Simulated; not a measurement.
# IrZnCu4La4, PBE0: a self-consistent calculation at fixed positions

Program: an electronic-structure code (development build), plane waves with its own PAW datasets. The cell is a crystal's, with a point defect. It was generated, and needn't be a real material.

## Input

Lengths are in Å, energies in eV and positions fractional. Keys for the starting density, mixing and convergence are left out.

```yaml
crystal:
  lattice:
    - [7.591489, 0.002504, -0.000578]
    - [0.002504, 7.591216, -0.001032]
    - [-0.000296, -0.000529, 3.89257]
  atoms:
    - { symbol: Ir, position: [0.007806, 0.004688, 0.028665] }
    - { symbol: Zn, position: [0.508187, 0.495081, 0.007876] }
    - { symbol: Cu, position: [0.392941, 0.878088, 0.973854] }
    - { symbol: Cu, position: [0.110455, 0.394904, 0.987137] }
    - { symbol: Cu, position: [0.611507, 0.108485, 0.002112] }
    - { symbol: Cu, position: [0.887719, 0.614465, 0.023216] }
    - { symbol: La, position: [0.180128, 0.685303, 0.503707] }
    - { symbol: La, position: [0.331357, 0.177265, 0.493195] }
    - { symbol: La, position: [0.814079, 0.314793, 0.526211] }
    - { symbol: La, position: [0.674134, 0.838293, 0.510867] }
kpoints:
  mp_grid: { grid: [1, 1, 3], shift: [0, 0, 0] }
magnetization:
  spin_polarized: false
scf:
  occupations: { method: fermi_dirac }
hamiltonian:
  pseudopotentials: { kind: paw }
  xc: pbe0
basis:
  ecutwfc: 420
```

## Result

The hybrid ran on the mesh above. Its free energy and density were then corrected to a 3×3×5 mesh, by adding the change that a PBE run showed between the two meshes.

- Free energy: -66765.5957 eV per cell, -6676.5596 eV per atom (its zero depends on the PAW datasets)
- Valence electrons: 149
- k-points at the start of the run: 2
- Spin: not polarised

Electrons near each atom are the smooth valence density's integral over a sphere (radii in Å: Ir 1.40, Zn 1.40, Cu 1.40, La 1.40). The spheres may overlap, only waves up to 11 Å⁻¹ are summed, and the values aren't ionic charges.

| Atom | Electrons |
|---|---|
| Ir 1 | 15.73 |
| Zn 2 | 11.11 |
| Cu 3 | 18.69 |
| Cu 4 | 18.60 |
| Cu 5 | 18.74 |
| Cu 6 | 18.59 |
| La 7 | 8.15 |
| La 8 | 8.15 |
| La 9 | 8.17 |
| La 10 | 8.18 |

Long-wave Fourier components of the smooth valence density, as its integral over the cell times exp(-iG·r), in electrons:

| h k l | d, Å | Re | Im |
|---|---|---|---|
| 1 0 0 | 7.591 | 2.93 | 0.65 |
| 0 1 0 | 7.591 | 5.27 | 0.73 |
| 1 1 0 | 5.370 | -20.3 | 0.51 |
| 1 -1 0 | 5.366 | -23.0 | 0.56 |
| 0 0 1 | 3.893 | 63.1 | -0.09 |
| 2 0 0 | 3.796 | 19.8 | -2.38 |
| 0 2 0 | 3.796 | 18.2 | 0.42 |
| 0 1 -1 | 3.464 | -0.05 | 0.53 |
| 1 0 -1 | 3.464 | -0.41 | 4.24 |
| 1 0 1 | 3.464 | 5.20 | -3.50 |
| 0 1 1 | 3.463 | 0.84 | 1.53 |
| 2 1 0 | 3.396 | -23.2 | -0.61 |
| 1 2 0 | 3.396 | 28.7 | -1.04 |
| 2 -1 0 | 3.394 | 28.4 | -0.95 |

This state isn't known to be the ground state.
